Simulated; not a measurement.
# P2Ag2K4, a composed functional: a self-consistent calculation at fixed positions

Program: an electronic-structure code (development build), plane waves with its own PAW datasets. The cell is strained, with displaced atoms. It was generated, and needn't be a real material.

## Input

Lengths are in Å, energies in eV and positions fractional. Keys for the starting density, mixing and convergence are left out.

```yaml
crystal:
  lattice:
    - [4.924047, 3.865576, 0.023314]
    - [4.915228, -3.854327, -0.029054]
    - [0.003488, -0.040593, -6.003222]
  atoms:
    - { symbol: P, position: [0.270957, 0.765078, 0.754926] }
    - { symbol: P, position: [0.758049, 0.257047, 0.271253] }
    - { symbol: Ag, position: [0.512389, 0.479179, 0.990019] }
    - { symbol: Ag, position: [0.530596, 0.490369, 0.511513] }
    - { symbol: K, position: [0.709948, 0.943941, 0.709672] }
    - { symbol: K, position: [0.335481, 0.034813, 0.278577] }
    - { symbol: K, position: [0.023567, 0.69904, 0.258995] }
    - { symbol: K, position: [0.019309, 0.336013, 0.722291] }
kpoints:
  mp_grid: { grid: [3, 3, 3], shift: [0.5, 0.5, 0.5] }
magnetization:
  spin_polarized: false
scf:
  occupations: { method: gaussian, width: 0.0335 }
  lower_state_search: "off"
hamiltonian:
  pseudopotentials: { kind: paw }
  xc: { exchange: pbe, correlation: pbe }
basis:
  ecutwfc: 420
```

## Result

- Free energy: -22846.1729 eV per cell, -2855.7716 eV per atom (its zero depends on the PAW datasets)
- Energy extrapolated to zero smearing: -22846.1729 eV per cell
- Valence electrons: 84
- k-points at the start of the run: 14
- Spin: not polarised

Electrons near each atom are the smooth valence density's integral over a sphere (radii in Å: P 1.39, Ag 1.40, K 1.40). The spheres may overlap, only waves up to 11 Å⁻¹ are summed, and the values aren't ionic charges.

| Atom | Electrons |
|---|---|
| P 1 | 4.41 |
| P 2 | 4.54 |
| Ag 3 | 18.13 |
| Ag 4 | 18.21 |
| K 5 | 7.86 |
| K 6 | 7.85 |
| K 7 | 7.85 |
| K 8 | 7.86 |

Long-wave Fourier components of the smooth valence density, as the integral over the cell of the density times exp(-iG·r), in electrons:

| h k l | d, Å | Re | Im |
|---|---|---|---|
| 1 0 0 | 6.080 | -24.9 | 3.40 |
| 0 1 0 | 6.066 | -25.6 | -1.62 |
| 0 0 1 | 6.003 | -5.32 | 2.14 |
| 1 1 0 | 4.920 | 25.3 | -0.42 |
| 1 0 -1 | 4.293 | 4.77 | -1.66 |
| 0 1 1 | 4.292 | -0.06 | -3.45 |
| 1 0 1 | 4.251 | -6.33 | -3.68 |
| 0 1 -1 | 4.243 | -3.66 | 2.93 |
| 1 -1 0 | 3.860 | 16.2 | -6.19 |
| 1 1 1 | 3.807 | 4.03 | 2.76 |
| 1 1 -1 | 3.803 | 0.17 | 2.67 |
| 1 -1 -1 | 3.267 | 20.6 | -4.63 |
| 1 -1 1 | 3.227 | -18.3 | 3.70 |
| 2 0 0 | 3.040 | 23.8 | -6.80 |

This state isn't known to be the ground state.
